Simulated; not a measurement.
# CuK2Cl6Na, a composed functional: a self-consistent calculation at fixed positions

Program: an electronic-structure code (development build), plane waves with its own PAW datasets. The cell is a known structure type with other elements put in, at an estimated volume. It was generated, and needn't be a real material.

## Input

Lengths are in Å, energies in eV and positions fractional. Keys for the starting density, mixing and convergence are left out.

```yaml
crystal:
  lattice:
    - [0.0, 5.09168866, 5.09168866]
    - [5.09168866, 0.0, 5.09168866]
    - [5.09168866, 5.09168866, 0.0]
  atoms:
    - { symbol: Cu, position: [0.5, 0.5, 0.5] }
    - { symbol: K, position: [0.25, 0.25, 0.25] }
    - { symbol: K, position: [0.75, 0.75, 0.75] }
    - { symbol: Cl, position: [0.73859, 0.26141, 0.26141] }
    - { symbol: Cl, position: [0.26141, 0.73859, 0.26141] }
    - { symbol: Cl, position: [0.26141, 0.73859, 0.73859] }
    - { symbol: Cl, position: [0.73859, 0.26141, 0.73859] }
    - { symbol: Cl, position: [0.26141, 0.26141, 0.73859] }
    - { symbol: Cl, position: [0.73859, 0.73859, 0.26141] }
    - { symbol: Na, position: [0.0, 0.0, 0.0] }
kpoints:
  mp_grid: { grid: [3, 3, 3], shift: [0.0, 0.0, 0.0] }
magnetization:
  spin_polarized: false
scf:
  occupations: { method: cold, width: 0.1713 }
  lower_state_search: "off"
hamiltonian:
  pseudopotentials: { kind: paw }
  xc:
    exchange: { pbe: { weight: 1.0, kappa: 1.045, mu: 0.1492 } }
    correlation: pbe
basis:
  ecutwfc: 420
```

## Result

- Free energy: -17516.8164 eV per cell, -1751.6816 eV per atom (its zero depends on the PAW datasets)
- Energy extrapolated to zero smearing: -17516.8131 eV per cell
- Valence electrons: 88
- k-points at the start of the run: 4
- Spin: not polarised

Electrons near each atom are the smooth valence density's integral over a sphere (radii in Å: Cu 1.40, K 1.40, Cl 1.28, Na 1.40). The spheres may overlap, only waves up to 11 Å⁻¹ are summed, and the values aren't ionic charges.

| Atom | Electrons |
|---|---|
| Cu 1 | 18.31 |
| K 2 | 7.78 |
| K 3 | 7.78 |
| Cl 4 | 6.17 |
| Cl 5 | 6.17 |
| Cl 6 | 6.17 |
| Cl 7 | 6.17 |
| Cl 8 | 6.17 |
| Cl 9 | 6.17 |
| Na 10 | 8.35 |

Long-wave Fourier components of the smooth valence density, as its integral over the cell times exp(-iG·r), in electrons:

| h k l | d, Å | Re | Im |
|---|---|---|---|
| 0 0 1 | 5.879 | -11.9 | 0.00 |
| 0 1 0 | 5.879 | -11.9 | 0.00 |
| 1 0 0 | 5.879 | -11.9 | 0.00 |
| 1 1 1 | 5.879 | -11.9 | 0.00 |
| 0 1 1 | 5.092 | 22.0 | 0.00 |
| 1 0 1 | 5.092 | 22.0 | 0.00 |
| 1 1 0 | 5.092 | 22.0 | 0.00 |
| 0 1 -1 | 3.600 | 25.4 | 0.00 |
| 1 0 -1 | 3.600 | 25.4 | 0.00 |
| 1 1 2 | 3.600 | 25.4 | 0.00 |
| 1 2 1 | 3.600 | 25.4 | 0.00 |
| 1 -1 0 | 3.600 | 25.4 | 0.00 |
| 2 1 1 | 3.600 | 25.4 | 0.00 |
| 0 1 2 | 3.070 | -7.32 | 0.00 |

This state isn't known to be the ground state.
